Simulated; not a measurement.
# IAs4O6K, a composed functional: a self-consistent calculation at fixed positions

Program: an electronic-structure code (development build), plane waves with its own PAW datasets. The cell is a slab in vacuum. It was generated, and needn't be a real material.

## Input

Lengths are in Å, energies in eV and positions fractional. Keys for the starting density, mixing and convergence are left out.

```yaml
crystal:
  lattice:
    - [5.139256, 0.0, 0.0]
    - [2.911333, 4.648306, 0.0]
    - [0.0, 0.0, 24.35180033]
  atoms:
    - { symbol: I, position: [0.960887, 0.994109, 0.65094983] }
    - { symbol: As, position: [0.330121, 0.340056, 0.34905017] }
    - { symbol: As, position: [0.679783, 0.668309, 0.35003518] }
    - { symbol: As, position: [0.318293, 0.326009, 0.56625594] }
    - { symbol: As, position: [0.671718, 0.663026, 0.56734512] }
    - { symbol: O, position: [0.495267, 0.486607, 0.38922835] }
    - { symbol: O, position: [0.483523, 0.034616, 0.39442572] }
    - { symbol: O, position: [0.981895, 0.499084, 0.39384366] }
    - { symbol: O, position: [0.002261, 0.483915, 0.52722451] }
    - { symbol: O, position: [0.492344, 0.994041, 0.52932611] }
    - { symbol: O, position: [0.496573, 0.492697, 0.5288199] }
    - { symbol: K, position: [0.998476, 0.996266, 0.45708927] }
kpoints:
  mp_grid: { grid: [4, 4, 1], shift: [0.0, 0.5, 0.0] }
magnetization:
  spin_polarized: false
scf:
  occupations: { method: fermi_dirac }
  lower_state_search: "off"
hamiltonian:
  pseudopotentials: { kind: paw }
  xc:
    exchange: { pbe: { weight: 1.0, kappa: 0.69, mu: 0.2344 } }
    correlation: lyp
efield:
  axis: 3
  dipole_correction: true
  amplitude: -0.05
basis:
  ecutwfc: 420
```

## Result

- Free energy: -31915.5635 eV per cell, -2659.6303 eV per atom (its zero depends on the PAW datasets)
- Energy extrapolated to zero smearing: -31915.4704 eV per cell
- Valence electrons: 122
- k-points at the start of the run: 8
- Spin: not polarised

Electrons near each atom are the smooth valence density's integral over a sphere (radii in Å: I 1.40, As 1.40, O 0.95, K 1.40). The spheres may overlap, only waves up to 11 Å⁻¹ are summed, and the values aren't ionic charges.

| Atom | Electrons |
|---|---|
| I 1 | 15.01 |
| As 2 | 15.11 |
| As 3 | 14.76 |
| As 4 | 15.40 |
| As 5 | 15.09 |
| O 6 | 5.74 |
| O 7 | 5.67 |
| O 8 | 5.81 |
| O 9 | 5.95 |
| O 10 | 5.81 |
| O 11 | 5.74 |
| K 12 | 7.77 |

Long-wave Fourier components of the smooth valence density, as the integral over the cell of the density times exp(-iG·r), in electrons:

| h k l | d, Å | Re | Im |
|---|---|---|---|
| 0 0 1 | 24.352 | -94.5 | -8.58 |
| 0 0 2 | 12.176 | 32.8 | 5.83 |
| 0 0 3 | 8.117 | 20.1 | 10.1 |
| 0 0 4 | 6.088 | -34.5 | -30.1 |
| 0 0 5 | 4.870 | 15.6 | 41.8 |
| 0 1 0 | 4.648 | -15.2 | -1.68 |
| 1 1 0 | 4.634 | -17.7 | 3.85 |
| 0 1 1 | 4.566 | 12.4 | 18.5 |
| 0 1 -1 | 4.566 | 14.3 | -15.3 |
| 1 1 1 | 4.553 | 14.1 | 13.8 |
| 1 1 -1 | 4.553 | 16.9 | -17.6 |
| 1 0 0 | 4.356 | -12.9 | 2.66 |
| 0 1 2 | 4.343 | -7.05 | -16.7 |
| 0 1 -2 | 4.343 | -9.45 | 14.1 |

This state isn't known to be the ground state.
